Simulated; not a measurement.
# Cu3NbS4, r2SCAN: a self-consistent calculation at fixed positions

Program: an electronic-structure code (development build), plane waves with its own PAW datasets. The cell is strained, with displaced atoms. It was generated, and needn't be a real material.

## Input

Lengths are in Å, energies in eV and positions fractional. Keys for the starting density, mixing and convergence are left out.

```yaml
crystal:
  lattice:
    - [5.675901, 0.072557, 0.051113]
    - [0.072557, 5.443738, -0.174664]
    - [0.051113, -0.174664, 5.358208]
  atoms:
    - { symbol: Cu, position: [0.499244, 0.964675, 0.007944] }
    - { symbol: Cu, position: [0.98915, 0.517404, 0.990685] }
    - { symbol: Cu, position: [0.021547, 0.980296, 0.52276] }
    - { symbol: Nb, position: [0.982968, 0.022404, 0.013297] }
    - { symbol: S, position: [0.229971, 0.260647, 0.227604] }
    - { symbol: S, position: [0.254206, 0.748907, 0.754971] }
    - { symbol: S, position: [0.750574, 0.766136, 0.267005] }
    - { symbol: S, position: [0.750266, 0.250907, 0.745232] }
kpoints:
  mp_grid: { grid: [3, 4, 4], shift: [0.0, 0.0, 0.0] }
magnetization:
  spin_polarized: true
scf:
  occupations: { method: fermi_dirac }
hamiltonian:
  pseudopotentials: { kind: paw }
  xc: r2scan
basis:
  ecutwfc: 500
```

## Result

- Free energy: -28085.7307 eV per cell, -3510.7163 eV per atom (its zero depends on the PAW datasets)
- Energy extrapolated to zero smearing: -28085.7306 eV per cell
- Valence electrons: 94
- k-points at the start of the run: 26
- Spin: collinear, with every site's spin moment under 0.01 μB

Electrons near each atom are the smooth valence density's integral over a sphere (radii in Å: Cu 1.40, Nb 1.40, S 1.32). The spheres may overlap, only waves up to 11 Å⁻¹ are summed, and the values aren't ionic charges.

| Atom | Electrons |
|---|---|
| Cu 1 | 18.65 |
| Cu 2 | 18.76 |
| Cu 3 | 18.76 |
| Nb 4 | 11.67 |
| S 5 | 5.50 |
| S 6 | 5.44 |
| S 7 | 5.43 |
| S 8 | 5.39 |

Long-wave Fourier components of the smooth valence density, as the integral over the cell of the density times exp(-iG·r), in electrons:

| h k l | d, Å | Re | Im |
|---|---|---|---|
| 1 0 0 | 5.674 | 28.1 | -0.08 |
| 0 1 0 | 5.434 | 27.1 | 6.37 |
| 0 0 1 | 5.349 | 27.7 | 1.85 |
| 1 1 0 | 3.978 | -7.02 | -3.38 |
| 0 1 -1 | 3.942 | -7.38 | 1.74 |
| 1 0 1 | 3.931 | -6.87 | 5.68 |
| 1 -1 0 | 3.872 | -7.74 | -0.22 |
| 1 0 -1 | 3.854 | -7.61 | 0.19 |
| 0 1 1 | 3.694 | -8.03 | 1.19 |
| 1 1 -1 | 3.245 | -37.4 | -16.1 |
| 1 -1 1 | 3.230 | -34.9 | -4.06 |
| 1 1 1 | 3.142 | -37.0 | 9.71 |
| 1 -1 -1 | 3.051 | -37.7 | 15.3 |
| 2 0 0 | 2.837 | 38.9 | -0.84 |

This state isn't known to be the ground state.
